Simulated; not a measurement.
# S6P2Ag2, revPBE0: a self-consistent calculation at fixed positions

Program: an electronic-structure code (development build), plane waves with its own PAW datasets. The cell matches entry 2105351 of the Crystallography Open Database, at 1.032 times its volume per atom.

## Input

Lengths are in Å, energies in eV and positions fractional. Keys for the starting density, mixing and convergence are left out.

```yaml
crystal:
  lattice:
    - [5.663444, 3.535484, 0.0]
    - [5.663444, -3.535484, 0.0]
    - [1.586138, -3.535484, -5.44314]
  atoms:
    - { symbol: S, position: [0.1818, 0.1349, 0.0469] }
    - { symbol: S, position: [0.8182, 0.8651, 0.9531] }
    - { symbol: P, position: [0.3455, 0.937, 0.4085] }
    - { symbol: P, position: [0.6545, 0.063, 0.5915] }
    - { symbol: S, position: [0.279, 0.221, 0.5] }
    - { symbol: S, position: [0.721, 0.779, 0.5] }
    - { symbol: S, position: [0.2905, 0.6485, 0.642] }
    - { symbol: S, position: [0.7095, 0.3515, 0.358] }
    - { symbol: Ag, position: [0.2715, 0.7285, 0.0] }
    - { symbol: Ag, position: [0.7285, 0.2715, 0.0] }
kpoints:
  mp_grid: { grid: [2, 2, 2], shift: [0, 0, 0] }
magnetization:
  spin_polarized: false
scf:
  occupations: { method: fermi_dirac, width: 0.1409 }
hamiltonian:
  pseudopotentials: { kind: paw }
  xc: revpbe0
basis:
  ecutwfc: 420
```

## Result

The hybrid ran on the mesh above. Its free energy and density were then corrected to a 3×4×4 mesh, by adding the change that a revPBE run showed between the two meshes.

- Free energy: -22140.9220 eV per cell, -2214.0922 eV per atom (its zero depends on the PAW datasets)
- Valence electrons: 84
- k-points at the start of the run: 6
- Spin: not polarised

Electrons near each atom are the smooth valence density's integral over a sphere (radii in Å: S 1.32, P 1.39, Ag 1.40). The spheres may overlap, only waves up to 11 Å⁻¹ are summed, and the values aren't ionic charges.

| Atom | Electrons |
|---|---|
| S 1 | 5.47 |
| S 2 | 5.47 |
| P 3 | 5.44 |
| P 4 | 5.44 |
| S 5 | 5.47 |
| S 6 | 5.47 |
| S 7 | 5.46 |
| S 8 | 5.46 |
| Ag 9 | 17.93 |
| Ag 10 | 17.93 |

Long-wave Fourier components of the smooth valence density, as the integral over the cell of the density times exp(-iG·r), in electrons:

| h k l | d, Å | Re | Im |
|---|---|---|---|
| 0 1 1 | 5.575 | -8.66 | 0.00 |
| 1 0 0 | 5.575 | -8.66 | 0.00 |
| 0 0 1 | 5.443 | 21.2 | 0.00 |
| 1 1 0 | 5.437 | 27.4 | 0.00 |
| 1 0 -1 | 4.902 | 3.84 | 0.00 |
| 0 1 0 | 4.902 | 3.84 | 0.00 |
| 1 1 1 | 4.533 | 24.5 | 0.00 |
| 1 -1 -1 | 3.535 | -15.6 | 0.00 |
| 1 1 -1 | 3.400 | 33.7 | 0.00 |
| 0 1 2 | 3.329 | 3.85 | 0.00 |
| 1 0 1 | 3.329 | 3.85 | 0.00 |
| 1 2 1 | 3.327 | -10.6 | 0.00 |
| 2 1 0 | 3.327 | -10.6 | 0.00 |
| 1 -1 0 | 2.965 | -20.6 | 0.00 |

This state isn't known to be the ground state.
